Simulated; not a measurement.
# N3Ge3Ca9, revPBE: a self-consistent calculation at fixed positions

Program: an electronic-structure code (development build), plane waves with its own PAW datasets. The cell is a slab in vacuum. It was generated, and needn't be a real material.

## Input

Lengths are in Å, energies in eV and positions fractional. Keys for the starting density, mixing and convergence are left out.

```yaml
crystal:
  lattice:
    - [6.877168, 0.0, 0.0]
    - [-0.002268, 4.604743, 0.0]
    - [0.0, 0.0, 25.45624681]
  atoms:
    - { symbol: "N", position: [0.141023, 0.505543, 0.40269014] }
    - { symbol: "N", position: [0.631412, 0.499614, 0.53607243] }
    - { symbol: "N", position: [0.13008, 0.523527, 0.66286225] }
    - { symbol: Ge, position: [0.645701, 0.991359, 0.40011951] }
    - { symbol: Ge, position: [0.140438, 0.059127, 0.52681762] }
    - { symbol: Ge, position: [0.634107, 0.033913, 0.66609375] }
    - { symbol: Ca, position: [0.132106, 0.008777, 0.39978233] }
    - { symbol: Ca, position: [0.639656, 0.999788, 0.53712801] }
    - { symbol: Ca, position: [0.134669, 0.056676, 0.66099924] }
    - { symbol: Ca, position: [0.369389, 0.505984, 0.33390625] }
    - { symbol: Ca, position: [0.880733, 0.502428, 0.46091547] }
    - { symbol: Ca, position: [0.386067, 0.503895, 0.5996692] }
    - { symbol: Ca, position: [0.869133, 0.493812, 0.33774287] }
    - { symbol: Ca, position: [0.387153, 0.511046, 0.47153876] }
    - { symbol: Ca, position: [0.890501, 0.515824, 0.60042987] }
kpoints:
  mp_grid: { grid: [3, 4, 1], shift: [0.0, 0.5, 0.0] }
magnetization:
  spin_polarized: false
scf:
  occupations: { method: fermi_dirac }
  lower_state_search: "off"
hamiltonian:
  pseudopotentials: { kind: paw }
  xc: revpbe
efield:
  axis: 3
  dipole_correction: true
basis:
  ecutwfc: 420
```

## Result

- Free energy: -30436.9647 eV per cell, -2029.1310 eV per atom (its zero depends on the PAW datasets)
- Energy extrapolated to zero smearing: -30436.7402 eV per cell
- Valence electrons: 147
- k-points at the start of the run: 6
- Spin: not polarised

Electrons near each atom are the smooth valence density's integral over a sphere (radii in Å: N 1.02, Ge 1.40, Ca 1.40). The spheres may overlap, only waves up to 11 Å⁻¹ are summed, and the values aren't ionic charges.

| Atom | Electrons |
|---|---|
| N 1 | 4.82 |
| N 2 | 4.81 |
| N 3 | 4.67 |
| Ge 4 | 12.78 |
| Ge 5 | 12.79 |
| Ge 6 | 12.55 |
| Ca 7 | 8.66 |
| Ca 8 | 8.65 |
| Ca 9 | 8.60 |
| Ca 10 | 8.45 |
| Ca 11 | 8.60 |
| Ca 12 | 8.61 |
| Ca 13 | 8.47 |
| Ca 14 | 8.57 |
| Ca 15 | 8.61 |

Long-wave Fourier components of the smooth valence density, as its integral over the cell times exp(-iG·r), in electrons:

| h k l | d, Å | Re | Im |
|---|---|---|---|
| 0 0 1 | 25.456 | -112 | 4.10 |
| 0 0 2 | 12.728 | 35.9 | -2.57 |
| 0 0 3 | 8.485 | 22.1 | -3.69 |
| 1 0 0 | 6.877 | 0.82 | 0.05 |
| 1 0 1 | 6.639 | -0.63 | -1.02 |
| 1 0 -1 | 6.639 | -0.78 | 1.23 |
| 0 0 4 | 6.364 | -29.5 | 7.17 |
| 1 0 2 | 6.051 | -0.57 | 1.34 |
| 1 0 -2 | 6.051 | 0.92 | -2.60 |
| 1 0 3 | 5.343 | 2.15 | -1.07 |
| 1 0 -3 | 5.343 | -0.36 | 4.06 |
| 0 0 5 | 5.091 | 2.88 | -1.32 |
| 1 0 4 | 4.671 | -2.41 | 0.45 |
| 1 0 -4 | 4.671 | -1.51 | -5.44 |

This state isn't known to be the ground state.
